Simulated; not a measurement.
# K2CoBrO2, a composed functional: a self-consistent calculation at fixed positions

Program: an electronic-structure code (development build), plane waves with its own PAW datasets. The cell is a known structure type with other elements put in, at an estimated volume. It was generated, and needn't be a real material.

## Input

Lengths are in Å, energies in eV and positions fractional. Keys for the starting density, mixing and convergence are left out.

```yaml
crystal:
  lattice:
    - [4.200378, 0.0, 0.0]
    - [-2.100189, 3.637639, 0.0]
    - [-2.100189, 1.212546, 9.620994]
  atoms:
    - { symbol: K, position: [0.7475, 0.2525, 0.2425] }
    - { symbol: K, position: [0.2525, 0.7475, 0.7575] }
    - { symbol: Co, position: [0.5, 0.5, 0.5], spin: 3.0 }
    - { symbol: Br, position: [0.0, 0.0, 0.0] }
    - { symbol: O, position: [0.439, 0.561, 0.317] }
    - { symbol: O, position: [0.561, 0.439, 0.683] }
kpoints:
  mp_grid: { grid: [3, 3, 1], shift: [0, 0, 0] }
magnetization:
  spin_polarized: true
scf:
  occupations: { method: fermi_dirac }
hamiltonian:
  pseudopotentials: { kind: paw }
  xc:
    exchange: pbe
    correlation: pbe
    exx: { coeff: 0.129, omega: 0.326 }
basis:
  ecutwfc: 420
```

## Result

The hybrid ran on the mesh above. Its free energy and density were then corrected to a 5×5×2 mesh, by adding the change that a PBE run showed between the two meshes.

- Free energy: -12121.0871 eV per cell, -2020.1812 eV per atom (its zero depends on the PAW datasets)
- Valence electrons: 54
- k-points at the start of the run: 4
- Spin: collinear
- Total spin moment of the cell: about 3.8 μB

Electrons near each atom are the smooth valence density's integral over a sphere (radii in Å: K 1.40, Co 1.39, Br 1.40, O 0.95). The spheres may overlap, only waves up to 11 Å⁻¹ are summed, and the values aren't ionic charges. The spin moments are the program's own, from other spheres that don't overlap.

| Atom | Electrons | Spin moment, μB |
|---|---|---|
| K 1 | 7.89 | 0.01 |
| K 2 | 7.89 | 0.01 |
| Co 3 | 17.02 | 2.34 |
| Br 4 | 6.00 | 0.27 |
| O 5 | 5.59 | 0.38 |
| O 6 | 5.59 | 0.38 |

Long-wave Fourier components of the smooth valence density, as its integral over the cell times exp(-iG·r), in electrons:

| h k l | d, Å | Re | Im |
|---|---|---|---|
| 0 0 1 | 9.621 | -13.7 | 0.00 |
| 0 0 2 | 4.811 | -1.45 | 0.00 |
| 1 -1 -1 | 3.609 | -19.1 | 0.00 |
| 0 1 0 | 3.609 | -19.1 | 0.00 |
| 1 0 0 | 3.609 | -19.1 | 0.00 |
| 0 1 1 | 3.527 | 12.6 | 0.00 |
| 1 0 -1 | 3.527 | 12.6 | 0.00 |
| 1 -1 0 | 3.527 | 12.6 | 0.00 |
| 0 1 -1 | 3.248 | 27.4 | 0.00 |
| 1 -1 -2 | 3.248 | 27.4 | 0.00 |
| 1 0 1 | 3.248 | 27.4 | 0.00 |
| 0 0 3 | 3.207 | -1.93 | 0.00 |
| 0 1 2 | 3.078 | -7.23 | 0.00 |
| 1 0 -2 | 3.078 | -7.23 | 0.00 |

This state isn't known to be the ground state.
